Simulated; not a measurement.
# Nd4Ge8Os4, PBE: a self-consistent calculation at fixed positions

Program: an electronic-structure code (development build), plane waves with its own PAW datasets. The cell is a known structure type with other elements put in, then strained and with its atoms displaced. It was generated, and needn't be a real material.

## Input

Lengths are in Å, energies in eV and positions fractional. Keys for the starting density, mixing and convergence are left out.

```yaml
crystal:
  lattice:
    - [0.024173, 0.027961, 8.906813]
    - [4.277601, -0.012508, 0.011631]
    - [2.103159, 8.069433, -4.422255]
  atoms:
    - { symbol: Nd, position: [0.261057, 0.970473, 0.99872] }
    - { symbol: Nd, position: [0.739615, 0.036231, 0.994593] }
    - { symbol: Ge, position: [0.077195, 0.414431, 0.173291] }
    - { symbol: Ge, position: [0.920765, 0.499377, 0.841062] }
    - { symbol: Ge, position: [0.571992, 0.378321, 0.152123] }
    - { symbol: Ge, position: [0.402306, 0.491182, 0.872] }
    - { symbol: Nd, position: [0.719033, 0.813688, 0.417973] }
    - { symbol: Nd, position: [0.300584, 0.181958, 0.559817] }
    - { symbol: Ge, position: [0.613447, 0.267492, 0.55409] }
    - { symbol: Ge, position: [0.049714, 0.799051, 0.424539] }
    - { symbol: Ge, position: [0.361559, 0.806489, 0.406996] }
    - { symbol: Ge, position: [0.960781, 0.188119, 0.58806] }
    - { symbol: Os, position: [0.39964, 0.342684, 0.316734] }
    - { symbol: Os, position: [0.058638, 0.659339, 0.691751] }
    - { symbol: Os, position: [0.601495, 0.626429, 0.698672] }
    - { symbol: Os, position: [0.888092, 0.378016, 0.290163] }
kpoints:
  mp_grid: { grid: [3, 4, 3], shift: [0.0, 0.0, 0.0] }
magnetization:
  spin_polarized: false
scf:
  occupations: { method: gaussian, width: 0.0364 }
  lower_state_search: "off"
hamiltonian:
  pseudopotentials: { kind: paw }
  xc: pbe
basis:
  ecutwfc: 420
```

## Result

- Free energy: -109217.6549 eV per cell, -6826.1034 eV per atom (its zero depends on the PAW datasets)
- Energy extrapolated to zero smearing: -109217.6261 eV per cell
- Valence electrons: 232
- k-points at the start of the run: 19
- Spin: not polarised

Electrons near each atom are the smooth valence density's integral over a sphere (radii in Å: Nd 1.40, Ge 1.40, Os 1.40). The spheres may overlap, only waves up to 11 Å⁻¹ are summed, and the values aren't ionic charges.

| Atom | Electrons |
|---|---|
| Nd 1 | 11.49 |
| Nd 2 | 11.52 |
| Ge 3 | 13.13 |
| Ge 4 | 13.27 |
| Ge 5 | 13.34 |
| Ge 6 | 13.14 |
| Nd 7 | 11.76 |
| Nd 8 | 11.84 |
| Ge 9 | 13.97 |
| Ge 10 | 13.39 |
| Ge 11 | 13.63 |
| Ge 12 | 13.63 |
| Os 13 | 15.46 |
| Os 14 | 15.30 |
| Os 15 | 14.98 |
| Os 16 | 15.09 |

Long-wave Fourier components of the smooth valence density, as its integral over the cell times exp(-iG·r), in electrons:

| h k l | d, Å | Re | Im |
|---|---|---|---|
| 0 0 1 | 8.089 | -33.6 | -4.85 |
| 1 0 0 | 7.823 | 0.75 | 0.75 |
| 1 0 -1 | 7.782 | 1.30 | -4.58 |
| 1 0 1 | 4.626 | -8.28 | 4.76 |
| 1 0 -2 | 4.600 | -19.8 | -0.16 |
| 2 0 -1 | 4.453 | -23.7 | -4.22 |
| 0 1 0 | 4.141 | -34.6 | -14.6 |
| 0 1 1 | 4.129 | -29.2 | -10.6 |
| 0 0 2 | 4.045 | 2.43 | 5.86 |
| 2 0 0 | 3.912 | 26.1 | 6.19 |
| 2 0 -2 | 3.891 | 22.5 | 11.2 |
| 1 1 0 | 3.864 | 7.90 | 3.07 |
| 1 -1 -1 | 3.848 | -4.92 | 2.93 |
| 1 1 -1 | 3.490 | -7.06 | -0.31 |

This state isn't known to be the ground state.
